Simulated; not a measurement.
# V2O2Cl2, r2SCAN: a self-consistent calculation at fixed positions

Program: an electronic-structure code (development build), plane waves with its own PAW datasets. The cell is a known structure type with other elements put in, then strained and with its atoms displaced. It was generated, and needn't be a real material.

## Input

Lengths are in Å, energies in eV and positions fractional. Keys for the starting density, mixing and convergence are left out.

```yaml
crystal:
  lattice:
    - [3.676308, -0.068809, -7.7e-05]
    - [-0.061609, 3.342419, 0.108356]
    - [-0.000171, 0.270089, 8.298885]
  atoms:
    - { symbol: V, position: [0.264574, 0.261186, 0.124185] }
    - { symbol: V, position: [0.784242, 0.718221, 0.886488] }
    - { symbol: O, position: [0.250267, 0.778989, 0.961204] }
    - { symbol: O, position: [0.768818, 0.28377, 0.031121] }
    - { symbol: Cl, position: [0.198803, 0.738339, 0.335869] }
    - { symbol: Cl, position: [0.751915, 0.251219, 0.690269] }
kpoints:
  mp_grid: { grid: [5, 5, 2], shift: [0.5, 0.5, 0.0] }
magnetization:
  spin_polarized: true
scf:
  occupations: { method: fermi_dirac }
hamiltonian:
  pseudopotentials: { kind: paw }
  xc: r2scan
basis:
  ecutwfc: 500
```

## Result

- Free energy: -9145.7881 eV per cell, -1524.2980 eV per atom (its zero depends on the PAW datasets)
- Energy extrapolated to zero smearing: -9145.7553 eV per cell
- Valence electrons: 52
- k-points at the start of the run: 26
- Spin: collinear
- Total spin moment of the cell: about 4.0 μB

Electrons near each atom are the smooth valence density's integral over a sphere (radii in Å: V 1.40, O 0.95, Cl 1.28). The spheres may overlap, only waves up to 11 Å⁻¹ are summed, and the values aren't ionic charges. The spin moments are the program's own, from other spheres that don't overlap.

| Atom | Electrons | Spin moment, μB |
|---|---|---|
| V 1 | 12.32 | 1.67 |
| V 2 | 12.99 | 1.34 |
| O 3 | 5.80 | -0.04 |
| O 4 | 5.84 | -0.01 |
| Cl 5 | 6.25 | 0.00 |
| Cl 6 | 6.31 | 0.00 |

Long-wave Fourier components of the smooth valence density, as its integral over the cell times exp(-iG·r), in electrons:

| h k l | d, Å | Re | Im |
|---|---|---|---|
| 0 0 1 | 8.286 | 23.2 | 0.15 |
| 0 0 2 | 4.143 | 5.07 | 1.34 |
| 1 0 0 | 3.674 | 3.19 | 0.00 |
| 1 0 1 | 3.361 | -16.1 | 1.42 |
| 1 0 -1 | 3.357 | 17.6 | 0.13 |
| 0 1 0 | 3.335 | -2.83 | -0.15 |
| 0 1 1 | 3.166 | -8.31 | -0.39 |
| 0 1 -1 | 3.027 | 4.93 | -0.20 |
| 0 0 3 | 2.762 | 2.97 | -0.06 |
| 1 0 2 | 2.751 | -6.96 | 3.27 |
| 1 0 -2 | 2.747 | 7.29 | -2.64 |
| 0 1 2 | 2.684 | -23.2 | 1.16 |
| 0 1 -2 | 2.519 | 21.2 | 1.85 |
| 1 -1 0 | 2.517 | 0.89 | -4.81 |

This state isn't known to be the ground state.
